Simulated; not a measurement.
# Cr3ReB4, r2SCAN: a self-consistent calculation at fixed positions

Program: an electronic-structure code (development build), plane waves with its own PAW datasets. The cell is a known structure type with other elements put in, at an estimated volume. It was generated, and needn't be a real material.

## Input

Lengths are in Å, energies in eV and positions fractional. Keys for the starting density, mixing and convergence are left out.

```yaml
crystal:
  lattice:
    - [2.970205, 0.0, 0.0]
    - [0.0, 7.983672, 0.0]
    - [0.0, 0.0, 2.950271]
  atoms:
    - { symbol: Cr, position: [0.0, 0.312, 0.0] }
    - { symbol: Cr, position: [0.0, 0.688, 0.0] }
    - { symbol: Re, position: [0.5, 0.5, 0.5] }
    - { symbol: B, position: [0.5, 0.212, 0.5] }
    - { symbol: B, position: [0.5, 0.788, 0.5] }
    - { symbol: B, position: [0.0, 0.106, 0.5] }
    - { symbol: B, position: [0.0, 0.894, 0.5] }
    - { symbol: Cr, position: [0.5, 0.0, 0.0] }
kpoints:
  mp_grid: { grid: [6, 3, 6], shift: [0.5, 0.0, 0.0] }
magnetization:
  spin_polarized: false
scf:
  occupations: { method: fermi_dirac, width: 0.0183 }
  lower_state_search: "off"
hamiltonian:
  pseudopotentials: { kind: paw }
  xc: r2scan
basis:
  ecutwfc: 500
```

## Result

- Free energy: -21656.9882 eV per cell, -2707.1235 eV per atom (its zero depends on the PAW datasets)
- Energy extrapolated to zero smearing: -21656.9853 eV per cell
- Valence electrons: 69
- k-points at the start of the run: 24
- Spin: not polarised

Electrons near each atom are the smooth valence density's integral over a sphere (radii in Å: Cr 1.40, Re 1.40, B 1.15). The spheres may overlap, only waves up to 11 Å⁻¹ are summed, and the values aren't ionic charges.

| Atom | Electrons |
|---|---|
| Cr 1 | 14.22 |
| Cr 2 | 14.22 |
| Re 3 | 14.09 |
| B 4 | 3.51 |
| B 5 | 3.51 |
| B 6 | 3.67 |
| B 7 | 3.67 |
| Cr 8 | 14.25 |

Long-wave Fourier components of the smooth valence density, as its integral over the cell times exp(-iG·r), in electrons:

| h k l | d, Å | Re | Im |
|---|---|---|---|
| 0 1 0 | 7.984 | -5.05 | 0.00 |
| 0 2 0 | 3.992 | 3.34 | 0.00 |
| 1 0 0 | 2.970 | 1.20 | 0.00 |
| 0 0 1 | 2.950 | 14.3 | 0.00 |
| 1 1 0 | 2.784 | -6.72 | 0.00 |
| 1 -1 0 | 2.784 | -6.72 | 0.00 |
| 0 1 1 | 2.767 | 7.10 | 0.00 |
| 0 1 -1 | 2.767 | 7.10 | 0.00 |
| 0 3 0 | 2.661 | 14.8 | 0.00 |
| 1 2 0 | 2.383 | -23.0 | 0.00 |
| 1 -2 0 | 2.383 | -23.0 | 0.00 |
| 0 2 1 | 2.373 | -8.18 | 0.00 |
| 0 2 -1 | 2.373 | -8.18 | 0.00 |
| 1 0 1 | 2.093 | 11.7 | 0.00 |

This state isn't known to be the ground state.
